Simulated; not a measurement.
# CaSb3, HSE06: a self-consistent calculation at fixed positions

Program: an electronic-structure code (development build), plane waves with its own PAW datasets. The cell is a known structure type with other elements put in, then strained and with its atoms displaced. It was generated, and needn't be a real material.

## Input

Lengths are in Å, energies in eV and positions fractional. Keys for the starting density, mixing and convergence are left out.

```yaml
crystal:
  lattice:
    - [4.701111, 0.058276, 0.020808]
    - [0.058276, 4.761025, 0.076175]
    - [0.020808, 0.076175, 4.710257]
  atoms:
    - { symbol: Ca, position: [0.000858, 0.000403, 0.010411] }
    - { symbol: Sb, position: [0.009701, 0.498837, 0.504593] }
    - { symbol: Sb, position: [0.502196, 0.008462, 0.517196] }
    - { symbol: Sb, position: [0.497242, 0.503441, 0.002794] }
kpoints:
  mp_grid: { grid: [2, 2, 2], shift: [0, 0, 0] }
magnetization:
  spin_polarized: false
scf:
  occupations: { method: fermi_dirac, width: 0.0645 }
hamiltonian:
  pseudopotentials: { kind: paw }
  xc: hse06
basis:
  ecutwfc: 420
```

## Result

The hybrid ran on the mesh above. Its free energy and density were then corrected to a 4×4×4 mesh, by adding the change that a PBE run showed between the two meshes.

- Free energy: -21285.1320 eV per cell, -5321.2830 eV per atom (its zero depends on the PAW datasets)
- Valence electrons: 55
- k-points at the start of the run: 8
- Spin: not polarised

Electrons near each atom are the smooth valence density's integral over a sphere (radii in Å: Ca 1.40, Sb 1.40). The spheres may overlap, only waves up to 11 Å⁻¹ are summed, and the values aren't ionic charges.

| Atom | Electrons |
|---|---|
| Ca 1 | 8.44 |
| Sb 2 | 13.01 |
| Sb 3 | 13.03 |
| Sb 4 | 13.02 |

Long-wave Fourier components of the smooth valence density, as its integral over the cell times exp(-iG·r), in electrons:

| h k l | d, Å | Re | Im |
|---|---|---|---|
| 0 1 0 | 4.758 | -4.28 | -0.47 |
| 0 0 1 | 4.708 | -4.20 | 0.91 |
| 1 0 0 | 4.700 | -4.28 | -0.79 |
| 0 1 1 | 3.402 | -3.58 | 1.32 |
| 1 1 0 | 3.385 | -3.64 | 1.08 |
| 1 0 1 | 3.340 | -3.66 | -0.73 |
| 1 0 -1 | 3.313 | -3.64 | 1.23 |
| 1 -1 0 | 3.304 | -3.60 | 0.63 |
| 0 1 -1 | 3.294 | -3.62 | 0.23 |
| 1 1 1 | 2.787 | 29.9 | -2.69 |
| 1 -1 -1 | 2.725 | 29.3 | 1.65 |
| 1 1 -1 | 2.712 | 29.3 | 0.54 |
| 1 -1 1 | 2.684 | 29.0 | -1.50 |
| 0 2 0 | 2.379 | 25.8 | -0.98 |

This state isn't known to be the ground state.
